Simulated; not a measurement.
# Se8Pt4Pr4, a composed functional: a self-consistent calculation at fixed positions

Program: an electronic-structure code (development build), plane waves with its own PAW datasets. The cell is a known structure type with other elements put in, at an estimated volume. It was generated, and needn't be a real material.

## Input

Lengths are in Å, energies in eV and positions fractional. Keys for the starting density, mixing and convergence are left out.

```yaml
crystal:
  lattice:
    - [6.868694, 0.0, 0.0]
    - [0.0, 7.623843, 0.0]
    - [-0.93402, 0.0, 7.217163]
  atoms:
    - { symbol: Se, position: [0.0969, 0.3898, 0.2794] }
    - { symbol: Se, position: [0.9031, 0.8898, 0.2206] }
    - { symbol: Se, position: [0.9031, 0.6102, 0.7206] }
    - { symbol: Se, position: [0.0969, 0.1102, 0.7794] }
    - { symbol: Se, position: [0.5819, 0.2743, 0.9996] }
    - { symbol: Se, position: [0.4181, 0.7743, 0.5004] }
    - { symbol: Se, position: [0.4181, 0.7257, 0.0004] }
    - { symbol: Se, position: [0.5819, 0.2257, 0.4996] }
    - { symbol: Pt, position: [0.0733, 0.6615, 0.0512] }
    - { symbol: Pt, position: [0.9267, 0.1615, 0.4488] }
    - { symbol: Pt, position: [0.9267, 0.3385, 0.9488] }
    - { symbol: Pt, position: [0.0733, 0.8385, 0.5512] }
    - { symbol: Pr, position: [0.30732, 0.04872, 0.19902] }
    - { symbol: Pr, position: [0.69268, 0.54872, 0.30098] }
    - { symbol: Pr, position: [0.69268, 0.95128, 0.80098] }
    - { symbol: Pr, position: [0.30732, 0.45128, 0.69902] }
kpoints:
  mp_grid: { grid: [3, 3, 3], shift: [0.5, 0.5, 0.5] }
magnetization:
  spin_polarized: false
scf:
  occupations: { method: fermi_dirac, width: 0.0551 }
  lower_state_search: "off"
hamiltonian:
  pseudopotentials: { kind: paw }
  xc:
    exchange: { pbe: { weight: 1.0, kappa: 0.535, mu: 0.1101 } }
    correlation: pbesol
basis:
  ecutwfc: 420
```

## Result

- Free energy: -120062.7470 eV per cell, -7503.9217 eV per atom (its zero depends on the PAW datasets)
- Energy extrapolated to zero smearing: -120062.3925 eV per cell
- Valence electrons: 252
- k-points at the start of the run: 10
- Spin: not polarised

Electrons near each atom are the smooth valence density's integral over a sphere (radii in Å: Se 1.40, Pt 1.40, Pr 1.40). The spheres may overlap, only waves up to 11 Å⁻¹ are summed, and the values aren't ionic charges.

| Atom | Electrons |
|---|---|
| Se 1 | 15.12 |
| Se 2 | 15.12 |
| Se 3 | 15.12 |
| Se 4 | 15.12 |
| Se 5 | 15.12 |
| Se 6 | 15.12 |
| Se 7 | 15.12 |
| Se 8 | 15.12 |
| Pt 9 | 17.03 |
| Pt 10 | 17.03 |
| Pt 11 | 17.03 |
| Pt 12 | 17.03 |
| Pr 13 | 10.36 |
| Pr 14 | 10.36 |
| Pr 15 | 10.36 |
| Pr 16 | 10.36 |

Long-wave Fourier components of the smooth valence density, as its integral over the cell times exp(-iG·r), in electrons:

| h k l | d, Å | Re | Im |
|---|---|---|---|
| 1 0 0 | 6.812 | 40.0 | 0.00 |
| 0 1 1 | 5.241 | -19.5 | 0.00 |
| 0 1 -1 | 5.241 | -19.5 | 0.00 |
| 1 1 0 | 5.080 | 18.9 | 0.00 |
| 1 -1 0 | 5.080 | -18.9 | 0.00 |
| 1 1 -1 | 4.355 | -14.2 | 0.00 |
| 1 -1 -1 | 4.355 | -14.2 | 0.00 |
| 1 1 1 | 3.979 | -14.8 | 0.00 |
| 1 -1 1 | 3.979 | -14.8 | 0.00 |
| 0 2 0 | 3.812 | -37.3 | 0.00 |
| 0 0 2 | 3.609 | 21.2 | 0.00 |
| 2 0 0 | 3.406 | 49.8 | 0.00 |
| 1 0 -2 | 3.373 | -17.1 | 0.00 |
| 0 2 1 | 3.371 | 17.2 | 0.00 |

This state isn't known to be the ground state.
